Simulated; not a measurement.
# Ba2B2O6Mg, PBE: a self-consistent calculation at fixed positions

Program: an electronic-structure code (development build), plane waves with its own PAW datasets. The cell is strained, with displaced atoms. It was generated, and needn't be a real material.

## Input

Lengths are in Å, energies in eV and positions fractional. Keys for the starting density, mixing and convergence are left out.

```yaml
crystal:
  lattice:
    - [2.593769, 4.557939, 0.052426]
    - [-2.781199, 4.666152, -0.068155]
    - [0.186751, -3.084056, 5.459579]
  atoms:
    - { symbol: Ba, position: [0.233369, 0.232378, 0.66835] }
    - { symbol: Ba, position: [0.773776, 0.769357, 0.325236] }
    - { symbol: B, position: [0.41055, 0.412441, 0.277134] }
    - { symbol: B, position: [0.585631, 0.570216, 0.731257] }
    - { symbol: O, position: [0.255819, 0.700871, 0.217476] }
    - { symbol: O, position: [0.247405, 0.267058, 0.230909] }
    - { symbol: O, position: [0.666225, 0.253561, 0.20549] }
    - { symbol: O, position: [0.73143, 0.3206, 0.746407] }
    - { symbol: O, position: [0.287405, 0.741503, 0.746304] }
    - { symbol: O, position: [0.738637, 0.775665, 0.789009] }
    - { symbol: Mg, position: [0.984561, 0.992536, 0.988568] }
kpoints:
  mp_grid: { grid: [4, 4, 4], shift: [0.5, 0.5, 0.5] }
magnetization:
  spin_polarized: false
scf:
  occupations: { method: fermi_dirac }
  lower_state_search: "off"
hamiltonian:
  pseudopotentials: { kind: paw }
  xc: pbe
basis:
  ecutwfc: 420
```

## Result

- Free energy: -17552.1408 eV per cell, -1595.6492 eV per atom (its zero depends on the PAW datasets)
- Energy extrapolated to zero smearing: -17552.1408 eV per cell
- Valence electrons: 72
- k-points at the start of the run: 32
- Spin: not polarised

Electrons near each atom are the smooth valence density's integral over a sphere (radii in Å: Ba 1.40, B 1.15, O 0.95, Mg 1.40). The spheres may overlap, only waves up to 11 Å⁻¹ are summed, and the values aren't ionic charges.

| Atom | Electrons |
|---|---|
| Ba 1 | 7.43 |
| Ba 2 | 7.44 |
| B 3 | 5.53 |
| B 4 | 5.73 |
| O 5 | 5.77 |
| O 6 | 5.95 |
| O 7 | 5.93 |
| O 8 | 6.04 |
| O 9 | 5.87 |
| O 10 | 5.82 |
| Mg 11 | 9.55 |

Long-wave Fourier components of the smooth valence density, as the integral over the cell of the density times exp(-iG·r), in electrons:

| h k l | d, Å | Re | Im |
|---|---|---|---|
| 0 0 1 | 5.450 | 5.94 | 0.67 |
| 0 1 0 | 4.488 | 2.19 | 0.55 |
| 1 1 -1 | 4.439 | 1.14 | 0.60 |
| 1 0 0 | 4.435 | 1.36 | 0.05 |
| 0 1 -1 | 4.163 | 10.7 | -0.07 |
| 1 1 0 | 4.011 | 8.53 | 3.85 |
| 1 0 -1 | 3.920 | 10.6 | 1.09 |
| 1 0 1 | 3.102 | 1.40 | 2.35 |
| 1 1 -2 | 3.061 | 2.40 | 3.54 |
| 0 1 1 | 3.030 | 2.30 | 1.51 |
| 0 1 -2 | 2.741 | 19.5 | -1.89 |
| 0 0 2 | 2.725 | -22.5 | -2.42 |
| 1 2 -1 | 2.714 | 7.19 | 3.96 |
| 1 -1 0 | 2.684 | 7.10 | -0.23 |

This state isn't known to be the ground state.
